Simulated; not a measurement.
# Na2P4, a composed functional: a self-consistent calculation at fixed positions

Program: an electronic-structure code (development build), plane waves with its own PAW datasets. The cell is a known structure type with other elements put in, at an estimated volume. It was generated, and needn't be a real material.

## Input

Lengths are in Å, energies in eV and positions fractional. Keys for the starting density, mixing and convergence are left out.

```yaml
crystal:
  lattice:
    - [5.408509, 0.0, 0.0]
    - [0.0, 6.248246, 0.0]
    - [0.0, 0.0, 3.089285]
  atoms:
    - { symbol: Na, position: [0.0, 0.0, 0.0] }
    - { symbol: Na, position: [0.5, 0.5, 0.5] }
    - { symbol: P, position: [0.1614, 0.3725, 0.0] }
    - { symbol: P, position: [0.8386, 0.6275, 0.0] }
    - { symbol: P, position: [0.6614, 0.1275, 0.5] }
    - { symbol: P, position: [0.3386, 0.8725, 0.5] }
kpoints:
  mp_grid: { grid: [4, 3, 6], shift: [0.0, 0.5, 0.0] }
magnetization:
  spin_polarized: false
scf:
  occupations: { method: fermi_dirac }
  lower_state_search: "off"
hamiltonian:
  pseudopotentials: { kind: paw }
  xc: { exchange: r2scan, correlation: pbe }
basis:
  ecutwfc: 500
```

## Result

- Free energy: -6009.1693 eV per cell, -1001.5282 eV per atom (its zero depends on the PAW datasets)
- Energy extrapolated to zero smearing: -6009.1059 eV per cell
- Valence electrons: 38
- k-points at the start of the run: 24
- Spin: not polarised

Electrons near each atom are the smooth valence density's integral over a sphere (radii in Å: Na 1.40, P 1.39). The spheres may overlap, only waves up to 11 Å⁻¹ are summed, and the values aren't ionic charges.

| Atom | Electrons |
|---|---|
| Na 1 | 8.87 |
| Na 2 | 8.87 |
| P 3 | 4.27 |
| P 4 | 4.27 |
| P 5 | 4.27 |
| P 6 | 4.27 |

Long-wave Fourier components of the smooth valence density, as its integral over the cell times exp(-iG·r), in electrons:

| h k l | d, Å | Re | Im |
|---|---|---|---|
| 1 1 0 | 4.089 | 10.7 | 0.00 |
| 1 -1 0 | 4.089 | 10.7 | 0.00 |
| 0 2 0 | 3.124 | 13.3 | 0.00 |
| 0 1 1 | 2.769 | 8.91 | 0.00 |
| 0 1 -1 | 2.769 | 8.91 | 0.00 |
| 1 2 0 | 2.705 | 4.48 | 0.00 |
| 1 -2 0 | 2.705 | -4.48 | 0.00 |
| 2 0 0 | 2.704 | 10.3 | 0.00 |
| 1 0 1 | 2.683 | 15.4 | 0.00 |
| 1 0 -1 | 2.683 | 15.4 | 0.00 |
| 2 1 0 | 2.482 | -2.50 | 0.00 |
| 2 -1 0 | 2.482 | 2.50 | 0.00 |
| 1 1 1 | 2.465 | -2.31 | 0.00 |
| 1 1 -1 | 2.465 | -2.31 | 0.00 |

This state isn't known to be the ground state.
